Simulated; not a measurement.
# Au6Ge2Sr2, HSE06: a self-consistent calculation at fixed positions

Program: an electronic-structure code (development build), plane waves with its own PAW datasets. The cell matches entry 4117645 of the Crystallography Open Database, at 0.976 times its volume per atom.

## Input

Lengths are in Å, energies in eV and positions fractional. Keys for the starting density, mixing and convergence are left out.

```yaml
crystal:
  lattice:
    - [6.222782, 0.0, 0.0]
    - [0.0, 6.222782, 0.0]
    - [0.0, 0.0, 5.44946]
  atoms:
    - { symbol: Au, position: [0.0, 0.5, 0.5] }
    - { symbol: Au, position: [0.0, 0.0, 0.5] }
    - { symbol: Au, position: [0.5, 0.0, 0.5] }
    - { symbol: Au, position: [0.5, 0.5, 0.5] }
    - { symbol: Au, position: [0.25, 0.25, 0.82128] }
    - { symbol: Au, position: [0.75, 0.75, 0.17872] }
    - { symbol: Ge, position: [0.25, 0.25, 0.2683] }
    - { symbol: Ge, position: [0.75, 0.75, 0.7317] }
    - { symbol: Sr, position: [0.25, 0.75, 0.0] }
    - { symbol: Sr, position: [0.75, 0.25, 0.0] }
kpoints:
  mp_grid: { grid: [2, 2, 2], shift: [0, 0, 0] }
magnetization:
  spin_polarized: false
scf:
  occupations: { method: fermi_dirac }
hamiltonian:
  pseudopotentials: { kind: paw }
  xc: hse06
basis:
  ecutwfc: 420
```

## Result

The hybrid ran on the mesh above. Its free energy and density were then corrected to a 3×3×4 mesh, by adding the change that a PBE run showed between the two meshes.

- Free energy: -94603.8067 eV per cell, -9460.3807 eV per atom (its zero depends on the PAW datasets)
- Valence electrons: 162
- k-points at the start of the run: 6
- Spin: not polarised

Electrons near each atom are the smooth valence density's integral over a sphere (radii in Å: Au 1.40, Ge 1.40, Sr 1.40). The spheres may overlap, only waves up to 11 Å⁻¹ are summed, and the values aren't ionic charges.

| Atom | Electrons |
|---|---|
| Au 1 | 17.98 |
| Au 2 | 17.98 |
| Au 3 | 17.98 |
| Au 4 | 17.98 |
| Au 5 | 18.03 |
| Au 6 | 18.03 |
| Ge 7 | 13.29 |
| Ge 8 | 13.29 |
| Sr 9 | 7.99 |
| Sr 10 | 7.99 |

Long-wave Fourier components of the smooth valence density, as its integral over the cell times exp(-iG·r), in electrons:

| h k l | d, Å | Re | Im |
|---|---|---|---|
| 0 0 1 | 5.449 | -38.7 | 0.00 |
| 1 1 0 | 4.400 | -40.0 | 0.00 |
| 1 -1 0 | 4.400 | 40.0 | 0.00 |
| 0 1 1 | 4.100 | 3.87 | 0.00 |
| 0 1 -1 | 4.100 | -3.87 | 0.00 |
| 1 0 1 | 4.100 | 3.87 | 0.00 |
| 1 0 -1 | 4.100 | -3.87 | 0.00 |
| 1 1 1 | 3.424 | 1.54 | 0.00 |
| 1 1 -1 | 3.424 | 1.54 | 0.00 |
| 1 -1 1 | 3.424 | -1.54 | 0.00 |
| 1 -1 -1 | 3.424 | -1.54 | 0.00 |
| 0 2 0 | 3.111 | -4.95 | 0.00 |
| 2 0 0 | 3.111 | -4.95 | 0.00 |
| 0 0 2 | 2.725 | 19.8 | 0.00 |

This state isn't known to be the ground state.
